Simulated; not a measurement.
# Bi4KS7, revPBE: a self-consistent calculation at fixed positions

Program: an electronic-structure code (development build), plane waves with its own PAW datasets. The cell is a known structure type with other elements put in, then strained and with its atoms displaced. It was generated, and needn't be a real material.

## Input

Lengths are in Å, energies in eV and positions fractional. Keys for the starting density, mixing and convergence are left out.

```yaml
crystal:
  lattice:
    - [0.015213, 4.11371, -0.008053]
    - [6.660353, -2.032108, -0.013491]
    - [3.142186, 0.034752, -11.801981]
  atoms:
    - { symbol: Bi, position: [0.124966, 0.251014, 0.065911] }
    - { symbol: Bi, position: [0.86002, 0.754125, 0.931508] }
    - { symbol: Bi, position: [0.317383, 0.643846, 0.341247] }
    - { symbol: Bi, position: [0.700448, 0.368305, 0.656187] }
    - { symbol: K, position: [0.993554, 0.996803, 0.500964] }
    - { symbol: S, position: [0.942183, 0.934595, 0.308044] }
    - { symbol: S, position: [0.016142, 0.062302, 0.702865] }
    - { symbol: S, position: [0.256013, 0.51652, 0.845866] }
    - { symbol: S, position: [0.740714, 0.488074, 0.143301] }
    - { symbol: S, position: [0.355084, 0.700576, 0.546145] }
    - { symbol: S, position: [0.636501, 0.288888, 0.452998] }
    - { symbol: S, position: [0.502018, 0.008247, 0.002899] }
kpoints:
  mp_grid: { grid: [5, 3, 2], shift: [0.5, 0.5, 0.0] }
magnetization:
  spin_polarized: false
scf:
  occupations: { method: gaussian, width: 0.0136 }
  lower_state_search: "off"
hamiltonian:
  pseudopotentials: { kind: paw }
  xc: revpbe
basis:
  ecutwfc: 420
```

## Result

- Free energy: -57505.8242 eV per cell, -4792.1520 eV per atom (its zero depends on the PAW datasets)
- Energy extrapolated to zero smearing: -57505.8233 eV per cell
- Valence electrons: 111
- k-points at the start of the run: 16
- Spin: not polarised

Electrons near each atom are the smooth valence density's integral over a sphere (radii in Å: Bi 1.40, K 1.40, S 1.32). The spheres may overlap, only waves up to 11 Å⁻¹ are summed, and the values aren't ionic charges.

| Atom | Electrons |
|---|---|
| Bi 1 | 12.56 |
| Bi 2 | 12.55 |
| Bi 3 | 12.58 |
| Bi 4 | 12.56 |
| K 5 | 8.15 |
| S 6 | 5.22 |
| S 7 | 5.19 |
| S 8 | 5.15 |
| S 9 | 5.19 |
| S 10 | 5.25 |
| S 11 | 5.22 |
| S 12 | 5.22 |

Long-wave Fourier components of the smooth valence density, as its integral over the cell times exp(-iG·r), in electrons:

| h k l | d, Å | Re | Im |
|---|---|---|---|
| 0 0 1 | 11.794 | -0.46 | 0.36 |
| 0 1 0 | 6.439 | -6.79 | 0.63 |
| 0 1 1 | 6.393 | 6.11 | -1.26 |
| 0 0 2 | 5.897 | 16.6 | 0.22 |
| 0 1 -1 | 5.120 | -5.27 | -0.18 |
| 0 1 2 | 5.051 | -19.6 | 0.57 |
| 0 0 3 | 3.931 | 17.1 | -0.91 |
| 1 0 0 | 3.925 | 10.7 | 2.17 |
| 1 -1 0 | 3.912 | 10.4 | 1.98 |
| 0 1 -2 | 3.876 | 36.6 | -2.02 |
| 0 1 3 | 3.826 | -24.2 | -0.39 |
| 1 0 1 | 3.821 | -4.02 | 1.12 |
| 1 -1 -1 | 3.799 | -0.81 | 0.00 |
| 1 0 -1 | 3.635 | 19.0 | -1.16 |

This state isn't known to be the ground state.
